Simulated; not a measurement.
# SbYNi, HSE06: a self-consistent calculation at fixed positions

Program: an electronic-structure code (development build), plane waves with its own PAW datasets. The cell is a known structure type with other elements put in, at an estimated volume. It was generated, and needn't be a real material.

## Input

Lengths are in Å, energies in eV and positions fractional. Keys for the starting density, mixing and convergence are left out.

```yaml
crystal:
  lattice:
    - [0.0, 3.143579, 3.143579]
    - [3.143579, 0.0, 3.143579]
    - [3.143579, 3.143579, 0.0]
  atoms:
    - { symbol: Sb, position: [0.0, 0.0, 0.0] }
    - { symbol: "Y", position: [0.5, 0.5, 0.5] }
    - { symbol: Ni, position: [0.25, 0.25, 0.25] }
kpoints:
  mp_grid: { grid: [3, 3, 3], shift: [0, 0, 0] }
magnetization:
  spin_polarized: false
scf:
  occupations: { method: gaussian, width: 0.2359 }
hamiltonian:
  pseudopotentials: { kind: paw }
  xc: hse06
basis:
  ecutwfc: 420
```

## Result

The hybrid ran on the mesh above. Its free energy and density were then corrected to a 5×5×5 mesh, by adding the change that a PBE run showed between the two meshes.

- Free energy: -16180.6805 eV per cell, -5393.5602 eV per atom (its zero depends on the PAW datasets)
- Valence electrons: 44
- k-points at the start of the run: 4
- Spin: not polarised

Electrons near each atom are the smooth valence density's integral over a sphere (radii in Å: Sb 1.40, Y 1.40, Ni 1.38). The spheres may overlap, only waves up to 11 Å⁻¹ are summed, and the values aren't ionic charges.

| Atom | Electrons |
|---|---|
| Sb 1 | 13.30 |
| Y 2 | 8.99 |
| Ni 3 | 17.91 |

Long-wave Fourier components of the smooth valence density, as its integral over the cell times exp(-iG·r), in electrons:

| h k l | d, Å | Re | Im |
|---|---|---|---|
| 1 1 1 | 3.630 | 3.90 | 14.9 |
| 0 1 0 | 3.630 | 3.90 | -14.9 |
| 1 0 0 | 3.630 | 3.90 | -14.9 |
| 0 0 1 | 3.630 | 3.90 | -14.9 |
| 0 1 1 | 3.144 | 0.73 | 0.00 |
| 1 0 1 | 3.144 | 0.73 | 0.00 |
| 1 1 0 | 3.144 | 0.73 | 0.00 |
| 1 1 2 | 2.223 | 21.4 | 0.00 |
| 1 2 1 | 2.223 | 21.4 | 0.00 |
| 1 -1 0 | 2.223 | 21.4 | 0.00 |
| 2 1 1 | 2.223 | 21.4 | 0.00 |
| 0 1 -1 | 2.223 | 21.4 | 0.00 |
| 1 0 -1 | 2.223 | 21.4 | 0.00 |
| 1 2 2 | 1.896 | 2.91 | -9.97 |

This state isn't known to be the ground state.
